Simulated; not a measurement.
# CrK2F6, r2SCAN: a self-consistent calculation at fixed positions

Program: an electronic-structure code (development build), plane waves with its own PAW datasets. The cell is a known structure type with other elements put in, at an estimated volume. It was generated, and needn't be a real material.

## Input

Lengths are in Å, energies in eV and positions fractional. Keys for the starting density, mixing and convergence are left out.

```yaml
crystal:
  lattice:
    - [0.0, 4.11634775, 4.11634775]
    - [4.11634775, 0.0, 4.11634775]
    - [4.11634775, 4.11634775, 0.0]
  atoms:
    - { symbol: Cr, position: [0.0, 0.0, 0.0], spin: 2.0 }
    - { symbol: K, position: [0.25, 0.25, 0.25] }
    - { symbol: K, position: [0.75, 0.75, 0.75] }
    - { symbol: F, position: [0.772165082, 0.227834918, 0.227834918] }
    - { symbol: F, position: [0.227834918, 0.772165082, 0.772165082] }
    - { symbol: F, position: [0.227834918, 0.772165082, 0.227834918] }
    - { symbol: F, position: [0.772165082, 0.227834918, 0.772165082] }
    - { symbol: F, position: [0.227834918, 0.227834918, 0.772165082] }
    - { symbol: F, position: [0.772165082, 0.772165082, 0.227834918] }
kpoints:
  mp_grid: { grid: [4, 4, 4], shift: [0.0, 0.0, 0.0] }
magnetization:
  spin_polarized: true
scf:
  occupations: { method: gaussian, width: 0.0512 }
hamiltonian:
  pseudopotentials: { kind: paw }
  xc: r2scan
basis:
  ecutwfc: 500
```

## Result

- Free energy: -11335.7495 eV per cell, -1259.5277 eV per atom (its zero depends on the PAW datasets)
- Energy extrapolated to zero smearing: -11335.7495 eV per cell
- Valence electrons: 74
- k-points at the start of the run: 36 (the crystal's symmetry wasn't imposed)
- Spin: collinear
- Total spin moment of the cell: about 2.0 μB

Electrons near each atom are the smooth valence density's integral over a sphere (radii in Å: Cr 1.40, K 1.40, F 0.96). The spheres may overlap, only waves up to 11 Å⁻¹ are summed, and the values aren't ionic charges. The spin moments are the program's own, from other spheres that don't overlap.

| Atom | Electrons | Spin moment, μB |
|---|---|---|
| Cr 1 | 14.59 | 1.67 |
| K 2 | 7.81 | 0.00 |
| K 3 | 7.81 | 0.00 |
| F 4 | 6.72 | 0.01 |
| F 5 | 6.72 | 0.01 |
| F 6 | 6.72 | 0.01 |
| F 7 | 6.72 | 0.01 |
| F 8 | 6.72 | 0.01 |
| F 9 | 6.72 | 0.01 |

Long-wave Fourier components of the smooth valence density, as its integral over the cell times exp(-iG·r), in electrons:

| h k l | d, Å | Re | Im |
|---|---|---|---|
| 0 0 1 | 4.753 | 16.6 | 0.00 |
| 0 1 0 | 4.753 | 16.6 | 0.00 |
| 1 0 0 | 4.753 | 16.6 | 0.00 |
| 1 1 1 | 4.753 | 16.6 | 0.00 |
| 0 1 1 | 4.116 | 11.0 | 0.00 |
| 1 0 1 | 4.116 | 11.0 | 0.00 |
| 1 1 0 | 4.116 | 11.0 | 0.00 |
| 0 1 -1 | 2.911 | 8.79 | 0.00 |
| 1 0 -1 | 2.911 | 8.72 | 0.00 |
| 1 1 2 | 2.911 | 8.72 | 0.00 |
| 1 2 1 | 2.911 | 8.79 | 0.00 |
| 1 -1 0 | 2.911 | 8.79 | 0.00 |
| 2 1 1 | 2.911 | 8.72 | 0.00 |
| 0 1 2 | 2.482 | 6.66 | 0.00 |

This state isn't known to be the ground state.
